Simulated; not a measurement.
# Ba2OsBr6, PBE: a self-consistent calculation at fixed positions

Program: an electronic-structure code (development build), plane waves with its own PAW datasets. The cell is a known structure type with other elements put in, at an estimated volume. It was generated, and needn't be a real material.

## Input

Lengths are in Å, energies in eV and positions fractional. Keys for the starting density, mixing and convergence are left out.

```yaml
crystal:
  lattice:
    - [0.0, 5.236956, 5.236956]
    - [5.236956, 0.0, 5.236956]
    - [5.236956, 5.236956, 0.0]
  atoms:
    - { symbol: Ba, position: [0.25, 0.25, 0.25] }
    - { symbol: Ba, position: [0.75, 0.75, 0.75] }
    - { symbol: Os, position: [0.0, 0.0, 0.0] }
    - { symbol: Br, position: [0.756, 0.244, 0.244] }
    - { symbol: Br, position: [0.244, 0.756, 0.244] }
    - { symbol: Br, position: [0.244, 0.756, 0.756] }
    - { symbol: Br, position: [0.756, 0.244, 0.756] }
    - { symbol: Br, position: [0.244, 0.244, 0.756] }
    - { symbol: Br, position: [0.756, 0.756, 0.244] }
kpoints:
  mp_grid: { grid: [3, 3, 3], shift: [0.0, 0.0, 0.0] }
magnetization:
  spin_polarized: false
scf:
  occupations: { method: fermi_dirac }
  lower_state_search: "off"
hamiltonian:
  pseudopotentials: { kind: paw }
  xc: pbe
basis:
  ecutwfc: 420
```

## Result

- Free energy: -39994.3559 eV per cell, -4443.8173 eV per atom (its zero depends on the PAW datasets)
- Energy extrapolated to zero smearing: -39994.3550 eV per cell
- Valence electrons: 78
- k-points at the start of the run: 4
- Spin: not polarised

Electrons near each atom are the smooth valence density's integral over a sphere (radii in Å: Ba 1.40, Os 1.40, Br 1.40). The spheres may overlap, only waves up to 11 Å⁻¹ are summed, and the values aren't ionic charges.

| Atom | Electrons |
|---|---|
| Ba 1 | 7.25 |
| Ba 2 | 7.25 |
| Os 3 | 14.81 |
| Br 4 | 6.12 |
| Br 5 | 6.12 |
| Br 6 | 6.12 |
| Br 7 | 6.12 |
| Br 8 | 6.12 |
| Br 9 | 6.12 |

Long-wave Fourier components of the smooth valence density, as its integral over the cell times exp(-iG·r), in electrons:

| h k l | d, Å | Re | Im |
|---|---|---|---|
| 0 0 1 | 6.047 | 15.0 | 0.00 |
| 0 1 0 | 6.047 | 15.0 | 0.00 |
| 1 0 0 | 6.047 | 15.0 | 0.00 |
| 1 1 1 | 6.047 | 15.0 | 0.00 |
| 0 1 1 | 5.237 | 10.8 | 0.00 |
| 1 0 1 | 5.237 | 10.8 | 0.00 |
| 1 1 0 | 5.237 | 10.8 | 0.00 |
| 1 2 1 | 3.703 | 12.3 | 0.00 |
| 2 1 1 | 3.703 | 12.3 | 0.00 |
| 0 1 -1 | 3.703 | 12.3 | 0.00 |
| 1 0 -1 | 3.703 | 12.3 | 0.00 |
| 1 1 2 | 3.703 | 12.3 | 0.00 |
| 1 -1 0 | 3.703 | 12.3 | 0.00 |
| 0 1 2 | 3.158 | 9.37 | 0.00 |

This state isn't known to be the ground state.
